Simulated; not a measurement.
# ReTi, r2SCAN +U: a self-consistent calculation at fixed positions

Program: an electronic-structure code (development build), plane waves with its own PAW datasets. The cell matches entry 1523516 of the Crystallography Open Database, at 0.979 times its volume per atom.

## Input

Lengths are in Å, energies in eV and positions fractional. Keys for the starting density, mixing and convergence are left out.

```yaml
crystal:
  lattice:
    - [3.096366, 0.0, 0.0]
    - [0.0, 3.096366, 0.0]
    - [0.0, 0.0, 3.096366]
  atoms:
    - { symbol: Re, position: [0.0, 0.0, 0.0] }
    - { symbol: Ti, position: [0.5, 0.5, 0.5] }
kpoints:
  mp_grid: { grid: [6, 6, 6], shift: [0.5, 0.5, 0.5] }
magnetization:
  spin_polarized: false
scf:
  occupations: { method: cold, width: 0.0899 }
  lower_state_search: "off"
hamiltonian:
  pseudopotentials: { kind: paw }
  xc: r2scan
  hubbard:
    projectors: all-electron-ortho-atomic
    sites:
      - { species: Re, l: d, u: 4.45, j: 0.9 }
      - { species: Ti, l: d, u: 3.79, j: 0.69 }
basis:
  ecutwfc: 500
```

## Result

- Free energy: -13378.8757 eV per cell, -6689.4378 eV per atom (its zero depends on the PAW datasets)
- Energy extrapolated to zero smearing: -13378.8755 eV per cell
- Valence electrons: 27
- k-points at the start of the run: 10
- Spin: not polarised

Electrons near each atom are the smooth valence density's integral over a sphere (radii in Å: Re 1.40, Ti 1.40). The spheres may overlap, only waves up to 11 Å⁻¹ are summed, and the values aren't ionic charges.

| Atom | Electrons |
|---|---|
| Re 1 | 13.92 |
| Ti 2 | 11.30 |

Eigenvalues of the Hubbard occupation matrices (for one spin):

- Re 1 5d: 0.52 0.52 0.70 0.70 0.70
- Ti 2 3d: 0.19 0.19 0.34 0.34 0.34

Long-wave Fourier components of the smooth valence density, as its integral over the cell times exp(-iG·r), in electrons:

| h k l | d, Å | Re | Im |
|---|---|---|---|
| 0 0 1 | 3.096 | 1.14 | 0.00 |
| 0 1 0 | 3.096 | 1.14 | 0.00 |
| 1 0 0 | 3.096 | 1.14 | 0.00 |
| 0 1 1 | 2.189 | 10.6 | 0.00 |
| 0 1 -1 | 2.189 | 10.6 | 0.00 |
| 1 0 1 | 2.189 | 10.6 | 0.00 |
| 1 0 -1 | 2.189 | 10.6 | 0.00 |
| 1 1 0 | 2.189 | 10.6 | 0.00 |
| 1 -1 0 | 2.189 | 10.6 | 0.00 |
| 1 1 1 | 1.788 | -0.48 | 0.00 |
| 1 1 -1 | 1.788 | -0.48 | 0.00 |
| 1 -1 1 | 1.788 | -0.48 | 0.00 |
| 1 -1 -1 | 1.788 | -0.48 | 0.00 |
| 0 0 2 | 1.548 | 5.56 | 0.00 |

This state isn't known to be the ground state.
